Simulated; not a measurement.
# Pd4Lu4Pb2, PBE: a self-consistent calculation at fixed positions

Program: an electronic-structure code (development build), plane waves with its own PAW datasets. The cell is disordered. It was generated, and needn't be a real material.

## Input

Lengths are in Å, energies in eV and positions fractional. Keys for the starting density, mixing and convergence are left out.

```yaml
crystal:
  lattice:
    - [5.948559, 0.169823, 0.652746]
    - [-0.986833, 6.157341, -1.265712]
    - [-0.132316, 0.19372, 6.126816]
  atoms:
    - { symbol: Pd, position: [0.130138, 0.840218, 0.241935] }
    - { symbol: Pd, position: [0.223782, 0.383604, 0.876679] }
    - { symbol: Pd, position: [0.525542, 0.003194, 0.413383] }
    - { symbol: Pd, position: [0.497125, 0.671672, 0.105574] }
    - { symbol: Lu, position: [0.106708, 0.748082, 0.690071] }
    - { symbol: Lu, position: [0.762896, 0.291615, 0.75448] }
    - { symbol: Lu, position: [0.793364, 0.432477, 0.275385] }
    - { symbol: Lu, position: [0.2679, 0.341093, 0.378001] }
    - { symbol: Pb, position: [0.608475, 0.688028, 0.680917] }
    - { symbol: Pb, position: [0.822076, 0.992033, 0.052073] }
kpoints:
  mp_grid: { grid: [3, 3, 3], shift: [0.0, 0.0, 0.0] }
magnetization:
  spin_polarized: false
scf:
  occupations: { method: fermi_dirac }
  lower_state_search: "off"
hamiltonian:
  pseudopotentials: { kind: paw }
  xc: pbe
basis:
  ecutwfc: 420
```

## Result

- Free energy: -110635.6751 eV per cell, -11063.5675 eV per atom (its zero depends on the PAW datasets)
- Energy extrapolated to zero smearing: -110635.5628 eV per cell
- Valence electrons: 200
- k-points at the start of the run: 14
- Spin: not polarised

Electrons near each atom are the smooth valence density's integral over a sphere (radii in Å: Pd 1.40, Lu 1.40, Pb 1.40). The spheres may overlap, only waves up to 11 Å⁻¹ are summed, and the values aren't ionic charges.

| Atom | Electrons |
|---|---|
| Pd 1 | 17.33 |
| Pd 2 | 17.25 |
| Pd 3 | 17.37 |
| Pd 4 | 17.52 |
| Lu 5 | 22.89 |
| Lu 6 | 22.95 |
| Lu 7 | 23.01 |
| Lu 8 | 22.87 |
| Pb 9 | 12.35 |
| Pb 10 | 12.35 |

Long-wave Fourier components of the smooth valence density, as its integral over the cell times exp(-iG·r), in electrons:

| h k l | d, Å | Re | Im |
|---|---|---|---|
| 0 1 0 | 6.218 | -26.2 | 0.94 |
| 0 0 1 | 6.034 | -9.86 | -10.6 |
| 1 0 0 | 5.908 | 0.55 | 0.33 |
| 0 1 -1 | 4.708 | -2.06 | 11.6 |
| 1 -1 0 | 4.607 | -17.8 | 1.00 |
| 1 0 1 | 4.367 | -0.04 | 21.9 |
| 1 0 -1 | 4.090 | 10.6 | -2.68 |
| 0 1 1 | 4.031 | -3.99 | 1.47 |
| 1 1 0 | 4.018 | 15.2 | 3.26 |
| 1 -1 1 | 3.994 | 10.5 | 11.0 |
| 1 1 -1 | 3.433 | 35.9 | -19.7 |
| 1 -1 -1 | 3.401 | 19.7 | 33.6 |
| 1 1 1 | 3.263 | 3.09 | 9.24 |
| 0 2 0 | 3.109 | -24.4 | 44.9 |

This state isn't known to be the ground state.
